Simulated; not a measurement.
# KRu4Ga8, a composed functional: a self-consistent calculation at fixed positions

Program: an electronic-structure code (development build), plane waves with its own PAW datasets. The cell is a known structure type with other elements put in, then strained and with its atoms displaced. It was generated, and needn't be a real material.

## Input

Lengths are in Å, energies in eV and positions fractional. Keys for the starting density, mixing and convergence are left out.

```yaml
crystal:
  lattice:
    - [0.031532, -0.009334, 3.570291]
    - [5.490495, -5.509597, 1.849532]
    - [5.639632, 5.690266, -1.750172]
  atoms:
    - { symbol: K, position: [0.473119, 0.004011, 0.008927] }
    - { symbol: Ru, position: [0.151088, 0.179392, 0.506644] }
    - { symbol: Ru, position: [0.368218, 0.472229, 0.186703] }
    - { symbol: Ru, position: [0.852938, 0.825679, 0.481258] }
    - { symbol: Ru, position: [0.636155, 0.520243, 0.813871] }
    - { symbol: Ga, position: [0.179152, 0.934831, 0.340255] }
    - { symbol: Ga, position: [0.13452, 0.653503, 0.956778] }
    - { symbol: Ga, position: [0.797385, 0.053551, 0.641394] }
    - { symbol: Ga, position: [0.8581, 0.34449, 0.048942] }
    - { symbol: Ga, position: [0.13131, 0.396953, 0.699747] }
    - { symbol: Ga, position: [0.546194, 0.300557, 0.391765] }
    - { symbol: Ga, position: [0.859967, 0.614368, 0.295495] }
    - { symbol: Ga, position: [0.456058, 0.706219, 0.609198] }
kpoints:
  mp_grid: { grid: [5, 3, 3], shift: [0.5, 0.5, 0.0] }
magnetization:
  spin_polarized: false
scf:
  occupations: { method: fermi_dirac }
  lower_state_search: "off"
hamiltonian:
  pseudopotentials: { kind: paw }
  xc: { exchange: { b88: 0.23, rpbe: 0.77 }, correlation: pbesol }
basis:
  ecutwfc: 420
```

## Result

- Free energy: -55483.2426 eV per cell, -4267.9417 eV per atom (its zero depends on the PAW datasets)
- Energy extrapolated to zero smearing: -55483.1553 eV per cell
- Valence electrons: 177
- k-points at the start of the run: 23
- Spin: not polarised

Electrons near each atom are the smooth valence density's integral over a sphere (radii in Å: K 1.40, Ru 1.40, Ga 1.40). The spheres may overlap, only waves up to 11 Å⁻¹ are summed, and the values aren't ionic charges.

| Atom | Electrons |
|---|---|
| K 1 | 7.91 |
| Ru 2 | 15.97 |
| Ru 3 | 16.02 |
| Ru 4 | 16.17 |
| Ru 5 | 15.97 |
| Ga 6 | 12.71 |
| Ga 7 | 12.43 |
| Ga 8 | 12.74 |
| Ga 9 | 12.50 |
| Ga 10 | 12.82 |
| Ga 11 | 13.06 |
| Ga 12 | 12.80 |
| Ga 13 | 12.84 |

Long-wave Fourier components of the smooth valence density, as its integral over the cell times exp(-iG·r), in electrons:

| h k l | d, Å | Re | Im |
|---|---|---|---|
| 0 0 1 | 8.019 | -27.1 | -2.89 |
| 0 1 0 | 7.763 | -25.2 | 0.46 |
| 0 1 -1 | 5.593 | -29.5 | 1.14 |
| 0 1 1 | 5.562 | -30.4 | -1.66 |
| 0 0 2 | 4.010 | 10.9 | -0.77 |
| 0 2 0 | 3.881 | 8.87 | 2.67 |
| 0 1 -2 | 3.570 | 37.2 | -1.29 |
| 0 1 2 | 3.554 | 17.4 | -2.02 |
| 0 2 -1 | 3.501 | 11.3 | -3.04 |
| 0 2 1 | 3.486 | 35.4 | 0.63 |
| 1 1 0 | 3.417 | 6.03 | 1.09 |
| 1 1 -1 | 3.406 | -4.92 | -0.87 |
| 1 0 0 | 3.395 | 6.55 | 0.38 |
| 1 0 -1 | 3.381 | 1.14 | -0.43 |

This state isn't known to be the ground state.
